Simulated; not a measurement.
# SmN, r2SCAN: a self-consistent calculation at fixed positions

Program: an electronic-structure code (development build), plane waves with its own PAW datasets. The cell is a known structure type with other elements put in, at an estimated volume. It was generated, and needn't be a real material.

## Input

Lengths are in Å, energies in eV and positions fractional. Keys for the starting density, mixing and convergence are left out.

```yaml
crystal:
  lattice:
    - [0.0, 2.537318, 2.537318]
    - [2.537318, 0.0, 2.537318]
    - [2.537318, 2.537318, 0.0]
  atoms:
    - { symbol: Sm, position: [0.0, 0.0, 0.0] }
    - { symbol: "N", position: [0.5, 0.5, 0.5] }
kpoints:
  mp_grid: { grid: [6, 6, 6], shift: [0.0, 0.0, 0.0] }
magnetization:
  spin_polarized: false
scf:
  occupations: { method: fermi_dirac }
  lower_state_search: standard
hamiltonian:
  pseudopotentials: { kind: paw }
  xc: r2scan
basis:
  ecutwfc: 500
```

## Result

- Free energy: -8641.0000 eV per cell, -4320.5000 eV per atom (its zero depends on the PAW datasets)
- Energy extrapolated to zero smearing: -8640.9066 eV per cell
- Valence electrons: 21
- k-points at the start of the run: 112 (the crystal's symmetry wasn't imposed)
- Spin: not polarised

Electrons near each atom are the smooth valence density's integral over a sphere (radii in Å: Sm 1.40, N 1.02). The spheres may overlap, only waves up to 11 Å⁻¹ are summed, and the values aren't ionic charges.

| Atom | Electrons |
|---|---|
| Sm 1 | 13.71 |
| N 2 | 4.78 |

Long-wave Fourier components of the smooth valence density, as its integral over the cell times exp(-iG·r), in electrons:

| h k l | d, Å | Re | Im |
|---|---|---|---|
| 0 0 1 | 2.930 | 5.00 | 0.00 |
| 0 1 0 | 2.930 | 4.98 | 0.00 |
| 1 0 0 | 2.930 | 5.00 | 0.00 |
| 1 1 1 | 2.930 | 5.00 | 0.00 |
| 0 1 1 | 2.537 | 10.2 | 0.00 |
| 1 0 1 | 2.537 | 10.2 | 0.00 |
| 1 1 0 | 2.537 | 10.2 | 0.00 |
| 1 2 1 | 1.794 | 5.63 | 0.00 |
| 2 1 1 | 1.794 | 5.64 | 0.00 |
| 0 1 -1 | 1.794 | 5.63 | 0.00 |
| 1 0 -1 | 1.794 | 5.64 | 0.00 |
| 1 1 2 | 1.794 | 5.64 | 0.00 |
| 1 -1 0 | 1.794 | 5.63 | 0.00 |
| 0 1 2 | 1.530 | 1.70 | 0.00 |

This state isn't known to be the ground state.
